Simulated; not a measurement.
# Ge2HCr2B2Tm, a composed functional: a self-consistent calculation at fixed positions

Program: an electronic-structure code (development build), plane waves with its own PAW datasets. The cell is a stack of two films. It was generated, and needn't be a real material.

## Input

Lengths are in Å, energies in eV and positions fractional. Keys for the starting density, mixing and convergence are left out.

```yaml
crystal:
  lattice:
    - [3.476845, 0.009278, 0.016866]
    - [1.725576, -4.886344, 0.004782]
    - [0.0313, 0.004894, 6.555648]
  atoms:
    - { symbol: Ge, position: [0.976136, 0.635619, 0.508954] }
    - { symbol: Ge, position: [0.318324, 0.926051, 0.069708] }
    - { symbol: H, position: [0.642972, 0.275482, 0.295376] }
    - { symbol: Cr, position: [0.353981, 0.852727, 0.437554], spin: 3.0 }
    - { symbol: Cr, position: [0.937644, 0.711746, 0.145326], spin: 3.0 }
    - { symbol: B, position: [0.435273, 0.457789, 0.714282] }
    - { symbol: B, position: [0.865744, 0.585121, 0.816112] }
    - { symbol: Tm, position: [0.14775, 0.024314, 0.76097], spin: -2.0 }
kpoints:
  mp_grid: { grid: [6, 4, 3], shift: [0.5, 0.5, 0.5] }
magnetization:
  spin_polarized: true
scf:
  occupations: { method: fermi_dirac, width: 0.1072 }
hamiltonian:
  pseudopotentials: { kind: paw }
  xc: { exchange: r2scan, correlation: pbe }
basis:
  ecutwfc: 500
```

## Result

- Free energy: -28607.4346 eV per cell, -3575.9293 eV per atom (its zero depends on the PAW datasets)
- Energy extrapolated to zero smearing: -28607.3459 eV per cell
- Valence electrons: 86
- k-points at the start of the run: 36
- Spin: collinear
- Total spin moment of the cell: about 3.4 μB

Electrons near each atom are the smooth valence density's integral over a sphere (radii in Å: Ge 1.40, H 0.66, Cr 1.40, B 1.15, Tm 1.40). The spheres may overlap, only waves up to 11 Å⁻¹ are summed, and the values aren't ionic charges. The spin moments are the program's own, from other spheres that don't overlap.

| Atom | Electrons | Spin moment, μB |
|---|---|---|
| Ge 1 | 14.09 | -0.05 |
| Ge 2 | 14.21 | -0.06 |
| H 3 | 0.48 | -0.02 |
| Cr 4 | 14.23 | 2.02 |
| Cr 5 | 14.00 | 2.25 |
| B 6 | 2.72 | 0.01 |
| B 7 | 2.79 | 0.00 |
| Tm 8 | 21.43 | -1.62 |

Long-wave Fourier components of the smooth valence density, as its integral over the cell times exp(-iG·r), in electrons:

| h k l | d, Å | Re | Im |
|---|---|---|---|
| 0 0 1 | 6.555 | -3.46 | 5.06 |
| 0 1 0 | 4.891 | 22.2 | 32.1 |
| 0 1 -1 | 3.923 | -5.35 | -14.4 |
| 0 1 1 | 3.917 | 24.6 | 4.53 |
| 1 0 0 | 3.281 | 17.9 | -23.9 |
| 0 0 2 | 3.278 | 1.93 | -8.35 |
| 1 1 0 | 3.271 | -2.27 | -18.8 |
| 1 0 1 | 2.946 | 7.62 | 6.05 |
| 1 1 1 | 2.937 | 13.1 | 5.88 |
| 1 0 -1 | 2.923 | -9.93 | -7.72 |
| 1 1 -1 | 2.917 | -10.1 | -12.8 |
| 0 1 -2 | 2.725 | -16.4 | 13.3 |
| 0 1 2 | 2.721 | -1.86 | 16.7 |
| 0 2 0 | 2.446 | 7.88 | -1.59 |

This state isn't known to be the ground state. An open f shell has many self-consistent states, and a run often ends in a higher one.
